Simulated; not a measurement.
# Cd2Cr4S8, a composed functional: a self-consistent calculation at fixed positions

Program: an electronic-structure code (development build), plane waves with its own PAW datasets. The cell is a known structure type with other elements put in, then strained and with its atoms displaced. It was generated, and needn't be a real material.

## Input

Lengths are in Å, energies in eV and positions fractional. Keys for the starting density, mixing and convergence are left out.

```yaml
crystal:
  lattice:
    - [0.014589, 5.176773, 5.220685]
    - [5.22761, -0.025614, 5.260889]
    - [5.168411, 5.157777, 0.033585]
  atoms:
    - { symbol: Cd, position: [0.138796, 0.118626, 0.126462] }
    - { symbol: Cd, position: [0.87023, 0.88379, 0.860234] }
    - { symbol: Cr, position: [0.515722, 0.469932, 0.506007] }
    - { symbol: Cr, position: [0.013728, 0.501066, 0.501153] }
    - { symbol: Cr, position: [0.489973, 0.492845, 0.00406] }
    - { symbol: Cr, position: [0.510069, 0.976569, 0.518693] }
    - { symbol: S, position: [0.256332, 0.259913, 0.254874] }
    - { symbol: S, position: [0.300248, 0.745078, 0.716785] }
    - { symbol: S, position: [0.230027, 0.273652, 0.709633] }
    - { symbol: S, position: [0.71617, 0.312157, 0.756205] }
    - { symbol: S, position: [0.694445, 0.278137, 0.254368] }
    - { symbol: S, position: [0.753647, 0.717575, 0.742828] }
    - { symbol: S, position: [0.254138, 0.731669, 0.264535] }
    - { symbol: S, position: [0.751878, 0.742774, 0.279357] }
kpoints:
  mp_grid: { grid: [3, 3, 3], shift: [0.0, 0.5, 0.0] }
magnetization:
  spin_polarized: false
scf:
  occupations: { method: gaussian, width: 0.0138 }
  lower_state_search: "off"
hamiltonian:
  pseudopotentials: { kind: paw }
  xc: { exchange: r2scan, correlation: pbe }
basis:
  ecutwfc: 500
```

## Result

- Free energy: -37315.7473 eV per cell, -2665.4105 eV per atom (its zero depends on the PAW datasets)
- Energy extrapolated to zero smearing: -37315.7465 eV per cell
- Valence electrons: 144
- k-points at the start of the run: 14
- Spin: not polarised

Electrons near each atom are the smooth valence density's integral over a sphere (radii in Å: Cd 1.40, Cr 1.40, S 1.32). The spheres may overlap, only waves up to 11 Å⁻¹ are summed, and the values aren't ionic charges.

| Atom | Electrons |
|---|---|
| Cd 1 | 18.90 |
| Cd 2 | 18.75 |
| Cr 3 | 13.10 |
| Cr 4 | 13.32 |
| Cr 5 | 13.31 |
| Cr 6 | 13.12 |
| S 7 | 5.43 |
| S 8 | 5.41 |
| S 9 | 5.47 |
| S 10 | 5.47 |
| S 11 | 5.43 |
| S 12 | 5.46 |
| S 13 | 5.41 |
| S 14 | 5.36 |

Long-wave Fourier components of the smooth valence density, as its integral over the cell times exp(-iG·r), in electrons:

| h k l | d, Å | Re | Im |
|---|---|---|---|
| 0 1 0 | 6.050 | -4.10 | -0.78 |
| 1 1 1 | 6.011 | 3.80 | -1.33 |
| 1 0 0 | 5.989 | -4.83 | -0.64 |
| 0 0 1 | 5.959 | -4.75 | 2.45 |
| 1 1 0 | 5.224 | -0.65 | 1.15 |
| 0 1 1 | 5.190 | -0.35 | -1.81 |
| 1 0 1 | 5.180 | -4.51 | -1.40 |
| 1 2 1 | 3.708 | -31.4 | 3.08 |
| 1 -1 0 | 3.682 | 30.9 | -2.42 |
| 0 1 -1 | 3.680 | 30.6 | -2.25 |
| 2 1 1 | 3.676 | -30.4 | -2.40 |
| 1 0 -1 | 3.656 | 30.7 | -1.13 |
| 1 1 2 | 3.651 | -30.2 | 3.23 |
| 1 2 0 | 3.162 | -36.5 | -6.04 |

This state isn't known to be the ground state.
